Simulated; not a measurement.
# Sr2Cu6P5, revPBE: a self-consistent calculation at fixed positions

Program: an electronic-structure code (development build), plane waves with its own PAW datasets. The cell is a crystal's, with a point defect. It was generated, and needn't be a real material.

## Input

Lengths are in Å, energies in eV and positions fractional. Keys for the starting density, mixing and convergence are left out.

```yaml
crystal:
  lattice:
    - [0.034807, 4.094172, 0.037564]
    - [4.132173, 0.034807, 0.022349]
    - [2.016573, 1.952013, -11.866755]
  atoms:
    - { symbol: Sr, position: [0.310003, 0.372578, 0.303441] }
    - { symbol: Cu, position: [0.630439, 0.647261, 0.710945] }
    - { symbol: Cu, position: [0.052177, 0.562094, 0.887203] }
    - { symbol: Sr, position: [0.546749, 0.061594, 0.887932] }
    - { symbol: Cu, position: [0.960344, 0.430269, 0.103853] }
    - { symbol: Cu, position: [0.457919, 0.942136, 0.11005] }
    - { symbol: Cu, position: [0.753832, 0.242304, 0.494233] }
    - { symbol: Cu, position: [0.258498, 0.740913, 0.506042] }
    - { symbol: P, position: [0.497406, 0.510458, 0.006287] }
    - { symbol: P, position: [0.091164, 0.119583, 0.788314] }
    - { symbol: P, position: [0.910626, 0.890216, 0.210949] }
    - { symbol: P, position: [0.189273, 0.185658, 0.611724] }
    - { symbol: P, position: [0.812262, 0.803582, 0.399102] }
kpoints:
  mp_grid: { grid: [5, 5, 2], shift: [0.0, 0.5, 0.5] }
magnetization:
  spin_polarized: false
scf:
  occupations: { method: fermi_dirac, width: 0.0864 }
  lower_state_search: "off"
hamiltonian:
  pseudopotentials: { kind: paw }
  xc: revpbe
basis:
  ecutwfc: 420
```

## Result

- Free energy: -50659.7758 eV per cell, -3896.9058 eV per atom (its zero depends on the PAW datasets)
- Energy extrapolated to zero smearing: -50659.7212 eV per cell
- Valence electrons: 159
- k-points at the start of the run: 25
- Spin: not polarised

Electrons near each atom are the smooth valence density's integral over a sphere (radii in Å: Sr 1.40, Cu 1.40, P 1.39). The spheres may overlap, only waves up to 11 Å⁻¹ are summed, and the values aren't ionic charges.

| Atom | Electrons |
|---|---|
| Sr 1 | 8.22 |
| Cu 2 | 18.10 |
| Cu 3 | 18.79 |
| Sr 4 | 8.87 |
| Cu 5 | 18.74 |
| Cu 6 | 18.83 |
| Cu 7 | 18.68 |
| Cu 8 | 18.65 |
| P 9 | 5.00 |
| P 10 | 5.16 |
| P 11 | 4.85 |
| P 12 | 4.74 |
| P 13 | 4.81 |

Long-wave Fourier components of the smooth valence density, as its integral over the cell times exp(-iG·r), in electrons:

| h k l | d, Å | Re | Im |
|---|---|---|---|
| 0 0 1 | 11.895 | 5.24 | 4.37 |
| 0 0 2 | 5.947 | 24.1 | -12.8 |
| 0 1 0 | 4.078 | -19.4 | 11.3 |
| 0 1 1 | 4.063 | -20.4 | -11.8 |
| 1 0 0 | 4.046 | -0.47 | 2.36 |
| 1 0 1 | 4.021 | 0.28 | -5.81 |
| 0 0 3 | 3.965 | -40.3 | -19.2 |
| 0 1 -1 | 3.680 | 7.79 | 12.2 |
| 1 0 -1 | 3.665 | 15.7 | -1.97 |
| 0 1 2 | 3.648 | 6.67 | -15.1 |
| 1 0 2 | 3.610 | 13.5 | 7.52 |
| 0 1 -2 | 3.136 | 0.80 | 0.15 |
| 1 0 -2 | 3.132 | 1.52 | -19.3 |
| 0 1 3 | 3.103 | -4.45 | 0.23 |

This state isn't known to be the ground state.
